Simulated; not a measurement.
# La, a composed functional: a self-consistent calculation at fixed positions

Program: an electronic-structure code (development build), plane waves with its own PAW datasets. The system is an isolated atom, molecule or cluster in a periodic box.

## Input

Lengths are in Å, energies in eV and positions fractional. Keys for the starting density, mixing and convergence are left out.

```yaml
crystal:
  lattice:
    - [9.637706, 0.0, 0.0]
    - [0.0, 9.809424, 0.0]
    - [0.0, 0.0, 9.592998]
  atoms:
    - { symbol: La, position: [0.5, 0.5, 0.5], spin: 1.0 }
kpoints:
  mp_grid: { grid: [1, 1, 1], shift: [0, 0, 0] }
magnetization:
  spin_polarized: true
scf:
  occupations: { method: gaussian, width: 0.0996 }
hamiltonian:
  pseudopotentials: { kind: paw }
  xc:
    exchange: hjs_pbesol
    correlation: pbesol
    exx: { coeff: 0.328, omega: 0.255 }
basis:
  ecutwfc: 420
```

## Result

- Free energy: -6194.0402 eV per cell, -6194.0402 eV per atom (its zero depends on the PAW datasets)
- Energy extrapolated to zero smearing: -6194.0402 eV per cell
- Valence electrons: 11
- k-points at the start of the run: 1
- Spin: collinear
- Total spin moment of the cell: about 1.0 μB

Electrons near each atom are the smooth valence density's integral over a sphere (radii in Å: La 1.40). The spheres may overlap, only waves up to 11 Å⁻¹ are summed, and the values aren't ionic charges. The spin moments are the program's own, from other spheres that don't overlap.

| Atom | Electrons | Spin moment, μB |
|---|---|---|
| La 1 | 8.08 | 0.99 |

Long-wave Fourier components of the smooth valence density, as its integral over the cell times exp(-iG·r), in electrons:

| h k l | d, Å | Re | Im |
|---|---|---|---|
| 0 1 0 | 9.809 | -9.63 | 0.00 |
| 1 0 0 | 9.638 | -9.61 | 0.00 |
| 0 0 1 | 9.593 | -9.60 | 0.00 |
| 1 1 0 | 6.875 | 8.53 | 0.00 |
| 1 -1 0 | 6.875 | 8.53 | 0.00 |
| 0 1 1 | 6.859 | 8.52 | 0.00 |
| 0 1 -1 | 6.859 | 8.52 | 0.00 |
| 1 0 1 | 6.799 | 8.48 | 0.00 |
| 1 0 -1 | 6.799 | 8.48 | 0.00 |
| 1 1 1 | 5.588 | -7.60 | 0.00 |
| 1 1 -1 | 5.588 | -7.60 | 0.00 |
| 1 -1 1 | 5.588 | -7.60 | 0.00 |
| 1 -1 -1 | 5.588 | -7.60 | 0.00 |
| 0 2 0 | 4.905 | 7.05 | 0.00 |

This state isn't known to be the ground state.
